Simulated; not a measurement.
# Pb2Lu4Zr2Se8, PBE: a self-consistent calculation at fixed positions

Program: an electronic-structure code (development build), plane waves with its own PAW datasets. The cell is a known structure type with other elements put in, at an estimated volume. It was generated, and needn't be a real material.

## Input

Lengths are in Å, energies in eV and positions fractional. Keys for the starting density, mixing and convergence are left out.

```yaml
crystal:
  lattice:
    - [0.0, 8.265887, 0.0]
    - [7.75988, -4.132944, 0.0]
    - [2.230334, 0.0, -6.472216]
  atoms:
    - { symbol: Pb, position: [0.6229, 0.0, 0.75] }
    - { symbol: Pb, position: [0.3771, 0.0, 0.25] }
    - { symbol: Lu, position: [0.62243, 0.49646, 0.77034] }
    - { symbol: Lu, position: [0.12597, 0.50354, 0.72966] }
    - { symbol: Lu, position: [0.37757, 0.50354, 0.22966] }
    - { symbol: Lu, position: [0.87403, 0.49646, 0.27034] }
    - { symbol: Zr, position: [0.1238, 0.0, 0.75] }
    - { symbol: Zr, position: [0.8762, 0.0, 0.25] }
    - { symbol: Se, position: [0.20439, 0.19976, 0.99685] }
    - { symbol: Se, position: [0.00463, 0.80024, 0.50315] }
    - { symbol: Se, position: [0.79561, 0.80024, 0.00315] }
    - { symbol: Se, position: [0.99537, 0.19976, 0.49685] }
    - { symbol: Se, position: [0.45327, 0.21782, 0.5321] }
    - { symbol: Se, position: [0.23545, 0.78218, 0.9679] }
    - { symbol: Se, position: [0.54673, 0.78218, 0.4679] }
    - { symbol: Se, position: [0.76455, 0.21782, 0.0321] }
kpoints:
  mp_grid: { grid: [3, 3, 3], shift: [0.0, 0.0, 0.5] }
magnetization:
  spin_polarized: false
scf:
  occupations: { method: fermi_dirac }
  lower_state_search: "off"
hamiltonian:
  pseudopotentials: { kind: paw }
  xc: pbe
basis:
  ecutwfc: 420
```

## Result

- Free energy: -134876.0590 eV per cell, -8429.7537 eV per atom (its zero depends on the PAW datasets)
- Energy extrapolated to zero smearing: -134875.8913 eV per cell
- Valence electrons: 280
- k-points at the start of the run: 10
- Spin: not polarised

Electrons near each atom are the smooth valence density's integral over a sphere (radii in Å: Pb 1.40, Lu 1.40, Zr 1.40, Se 1.40). The spheres may overlap, only waves up to 11 Å⁻¹ are summed, and the values aren't ionic charges.

| Atom | Electrons |
|---|---|
| Pb 1 | 11.92 |
| Pb 2 | 11.92 |
| Lu 3 | 22.65 |
| Lu 4 | 22.65 |
| Lu 5 | 22.65 |
| Lu 6 | 22.65 |
| Zr 7 | 10.19 |
| Zr 8 | 10.19 |
| Se 9 | 15.16 |
| Se 10 | 15.16 |
| Se 11 | 15.16 |
| Se 12 | 15.16 |
| Se 13 | 15.11 |
| Se 14 | 15.11 |
| Se 15 | 15.11 |
| Se 16 | 15.11 |

Long-wave Fourier components of the smooth valence density, as its integral over the cell times exp(-iG·r), in electrons:

| h k l | d, Å | Re | Im |
|---|---|---|---|
| 0 1 0 | 7.337 | -16.2 | 0.00 |
| 1 0 0 | 7.202 | 8.87 | 0.00 |
| 1 -1 0 | 7.202 | 8.87 | 0.00 |
| 1 -1 -1 | 5.249 | -6.75 | 0.00 |
| 1 0 1 | 5.249 | 6.75 | 0.00 |
| 1 0 -1 | 4.471 | -4.84 | 0.00 |
| 1 -1 1 | 4.471 | 4.84 | 0.00 |
| 1 1 0 | 4.209 | 0.19 | 0.00 |
| 1 -2 0 | 4.209 | 0.19 | 0.00 |
| 2 -1 0 | 4.133 | -6.38 | 0.00 |
| 1 1 1 | 4.092 | 6.13 | 0.00 |
| 1 -2 -1 | 4.092 | -6.13 | 0.00 |
| 0 2 0 | 3.668 | 23.8 | 0.00 |
| 2 0 0 | 3.601 | 1.63 | 0.00 |

This state isn't known to be the ground state.
